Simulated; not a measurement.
# Ho2Cs2Be6Zn2, PBE: a self-consistent calculation at fixed positions

Program: an electronic-structure code (development build), plane waves with its own PAW datasets. The cell is a known structure type with other elements put in, then strained and with its atoms displaced. It was generated, and needn't be a real material.

## Input

Lengths are in Å, energies in eV and positions fractional. Keys for the starting density, mixing and convergence are left out.

```yaml
crystal:
  lattice:
    - [3.670616, -0.081195, -0.041442]
    - [1.990852, -6.884592, -0.237711]
    - [0.109415, -0.299055, -9.829823]
  atoms:
    - { symbol: Ho, position: [0.989237, 0.000376, 0.002093] }
    - { symbol: Ho, position: [0.980903, 0.994698, 0.503209] }
    - { symbol: Cs, position: [0.696263, 0.508965, 0.746402] }
    - { symbol: Cs, position: [0.250223, 0.464377, 0.244571] }
    - { symbol: Be, position: [0.387326, 0.263264, 0.935945] }
    - { symbol: Be, position: [0.654861, 0.755325, 0.459062] }
    - { symbol: Be, position: [0.540142, 0.79989, 0.065226] }
    - { symbol: Be, position: [0.383888, 0.234941, 0.546715] }
    - { symbol: Be, position: [0.043106, 0.880144, 0.751406] }
    - { symbol: Be, position: [0.97115, 0.102352, 0.251567] }
    - { symbol: Zn, position: [0.485035, 0.075765, 0.749541] }
    - { symbol: Zn, position: [0.51216, 0.934595, 0.249233] }
kpoints:
  mp_grid: { grid: [5, 3, 2], shift: [0.0, 0.0, 0.0] }
magnetization:
  spin_polarized: false
scf:
  occupations: { method: fermi_dirac }
  lower_state_search: "off"
hamiltonian:
  pseudopotentials: { kind: paw }
  xc: pbe
basis:
  ecutwfc: 420
```

## Result

- Free energy: -41155.9104 eV per cell, -3429.6592 eV per atom (its zero depends on the PAW datasets)
- Energy extrapolated to zero smearing: -41155.1691 eV per cell
- Valence electrons: 96
- k-points at the start of the run: 16
- Spin: not polarised

Electrons near each atom are the smooth valence density's integral over a sphere (radii in Å: Ho 1.40, Cs 1.40, Be 1.31, Zn 1.40). The spheres may overlap, only waves up to 11 Å⁻¹ are summed, and the values aren't ionic charges.

| Atom | Electrons |
|---|---|
| Ho 1 | 19.29 |
| Ho 2 | 19.26 |
| Cs 3 | 6.75 |
| Cs 4 | 6.75 |
| Be 5 | 1.62 |
| Be 6 | 1.62 |
| Be 7 | 2.03 |
| Be 8 | 1.71 |
| Be 9 | 1.82 |
| Be 10 | 2.00 |
| Zn 11 | 11.57 |
| Zn 12 | 11.68 |

Long-wave Fourier components of the smooth valence density, as its integral over the cell times exp(-iG·r), in electrons:

| h k l | d, Å | Re | Im |
|---|---|---|---|
| 0 0 1 | 9.814 | -0.04 | 0.17 |
| 0 1 0 | 6.829 | 47.1 | -1.14 |
| 0 1 1 | 5.774 | 7.51 | -1.34 |
| 0 1 -1 | 5.451 | -7.30 | -0.08 |
| 0 0 2 | 4.907 | 4.01 | -2.07 |
| 0 1 2 | 4.106 | 23.3 | 0.81 |
| 0 1 -2 | 3.874 | 21.5 | 2.70 |
| 1 1 0 | 3.581 | 12.2 | 3.85 |
| 1 0 0 | 3.504 | 9.23 | 2.18 |
| 0 2 0 | 3.415 | 45.5 | 1.84 |
| 1 1 1 | 3.404 | -0.01 | 0.75 |
| 1 1 -1 | 3.326 | 0.92 | -3.33 |
| 1 0 1 | 3.304 | -5.09 | -2.40 |
| 1 0 -1 | 3.296 | 4.66 | -0.22 |

This state isn't known to be the ground state.
